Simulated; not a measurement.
# BrH5Cl, a composed functional: a self-consistent calculation at fixed positions

Program: an electronic-structure code (development build), plane waves with its own PAW datasets. The system is an isolated atom, molecule or cluster in a periodic box.

## Input

Lengths are in Å, energies in eV and positions fractional. Keys for the starting density, mixing and convergence are left out.

```yaml
crystal:
  lattice:
    - [14.88887, 0.0, 0.0]
    - [0.0, 13.543495, 0.0]
    - [0.0, 0.0, 13.547137]
  atoms:
    - { symbol: Br, position: [0.473214267, 0.499933577, 0.505090618] }
    - { symbol: H, position: [0.452558569, 0.417383893, 0.5704822] }
    - { symbol: H, position: [0.485684894, 0.567119764, 0.582728308] }
    - { symbol: H, position: [0.48692479, 0.582616107, 0.436995012] }
    - { symbol: H, position: [0.455711717, 0.441136935, 0.417271692] }
    - { symbol: H, position: [0.379668631, 0.538744604, 0.515306223] }
    - { symbol: Cl, position: [0.620331369, 0.464242461, 0.498123379] }
kpoints:
  mp_grid: { grid: [1, 1, 1], shift: [0.0, 0.0, 0.0] }
magnetization:
  spin_polarized: false
scf:
  occupations: { method: fermi_dirac }
  lower_state_search: "off"
hamiltonian:
  pseudopotentials: { kind: paw }
  xc: { exchange: { rpw86: 0.63, b88: 0.37 }, correlation: pbe }
total_charge: 1
basis:
  ecutwfc: 420
```

## Result

- Free energy: -3965.4245 eV per cell, -566.4892 eV per atom (its zero depends on the PAW datasets)
- Energy extrapolated to zero smearing: -3965.4245 eV per cell
- Valence electrons: 18
- k-points at the start of the run: 1
- Spin: not polarised

Electrons near each atom are the smooth valence density's integral over a sphere (radii in Å: Br 1.40, H 0.66, Cl 1.28). The spheres may overlap, only waves up to 11 Å⁻¹ are summed, and the values aren't ionic charges.

| Atom | Electrons |
|---|---|
| Br 1 | 7.38 |
| H 2 | 0.73 |
| H 3 | 0.79 |
| H 4 | 0.75 |
| H 5 | 0.74 |
| H 6 | 0.71 |
| Cl 7 | 6.17 |

Long-wave Fourier components of the smooth valence density, as its integral over the cell times exp(-iG·r), in electrons:

| h k l | d, Å | Re | Im |
|---|---|---|---|
| 1 0 0 | 14.889 | -15.3 | 2.42 |
| 0 0 1 | 13.547 | -17.0 | 0.23 |
| 0 1 0 | 13.543 | -16.8 | -1.25 |
| 1 0 1 | 10.020 | 14.5 | -2.60 |
| 1 0 -1 | 10.020 | 14.3 | -2.17 |
| 1 1 0 | 10.019 | 15.3 | -1.43 |
| 1 -1 0 | 10.019 | 13.3 | -3.14 |
| 0 1 1 | 9.578 | 15.9 | 0.99 |
| 0 1 -1 | 9.578 | 16.0 | 1.41 |
| 1 1 1 | 8.055 | -14.6 | 1.62 |
| 1 1 -1 | 8.055 | -14.3 | 1.23 |
| 1 -1 1 | 8.055 | -12.6 | 3.27 |
| 1 -1 -1 | 8.055 | -12.4 | 2.86 |
| 2 0 0 | 7.444 | 8.86 | -2.47 |

This state isn't known to be the ground state.
